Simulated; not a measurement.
# Au2, PBE: a self-consistent calculation at fixed positions

Program: an electronic-structure code (development build), plane waves with its own PAW datasets. The system is an isolated atom, molecule or cluster in a periodic box.

## Input

Lengths are in Å, energies in eV and positions fractional. Keys for the starting density, mixing and convergence are left out.

```yaml
crystal:
  lattice:
    - [10.05379, 0.0, 0.0]
    - [0.0, 11.432929, 0.0]
    - [0.0, 0.0, 10.801347]
  atoms:
    - { symbol: Au, position: [0.954418, 0.912193, 0.597773] }
    - { symbol: Au, position: [0.845829, 0.669901, 0.815491] }
kpoints:
  mp_grid: { grid: [1, 1, 1], shift: [0.0, 0.0, 0.0] }
magnetization:
  spin_polarized: false
scf:
  occupations: { method: fermi_dirac }
  lower_state_search: "off"
hamiltonian:
  pseudopotentials: { kind: paw }
  xc: pbe
basis:
  ecutwfc: 420
```

## Result

- Free energy: -26293.1203 eV per cell, -13146.5602 eV per atom (its zero depends on the PAW datasets)
- Energy extrapolated to zero smearing: -26293.0997 eV per cell
- Valence electrons: 38
- k-points at the start of the run: 1
- Spin: not polarised

Electrons near each atom are the smooth valence density's integral over a sphere (radii in Å: Au 1.40). The spheres may overlap, only waves up to 11 Å⁻¹ are summed, and the values aren't ionic charges.

| Atom | Electrons |
|---|---|
| Au 1 | 17.53 |
| Au 2 | 17.53 |

Long-wave Fourier components of the smooth valence density, as its integral over the cell times exp(-iG·r), in electrons:

| h k l | d, Å | Re | Im |
|---|---|---|---|
| 0 1 0 | 11.433 | 6.78 | 25.7 |
| 0 0 1 | 10.801 | -7.61 | 27.3 |
| 1 0 0 | 10.054 | 27.6 | 20.0 |
| 0 1 1 | 7.851 | -35.0 | -0.51 |
| 0 1 -1 | 7.851 | 3.92 | -2.30 |
| 1 1 0 | 7.550 | -5.73 | 14.8 |
| 1 -1 0 | 7.550 | 24.7 | -20.2 |
| 1 0 1 | 7.359 | -25.7 | 20.4 |
| 1 0 -1 | 7.359 | 6.30 | -17.0 |
| 1 1 1 | 6.188 | -24.6 | -18.4 |
| 1 1 -1 | 6.188 | -7.00 | -0.68 |
| 1 -1 1 | 6.188 | 6.09 | 13.9 |
| 1 -1 -1 | 6.188 | -26.5 | -18.6 |
| 0 2 0 | 5.716 | -1.49 | 0.84 |

This state isn't known to be the ground state.
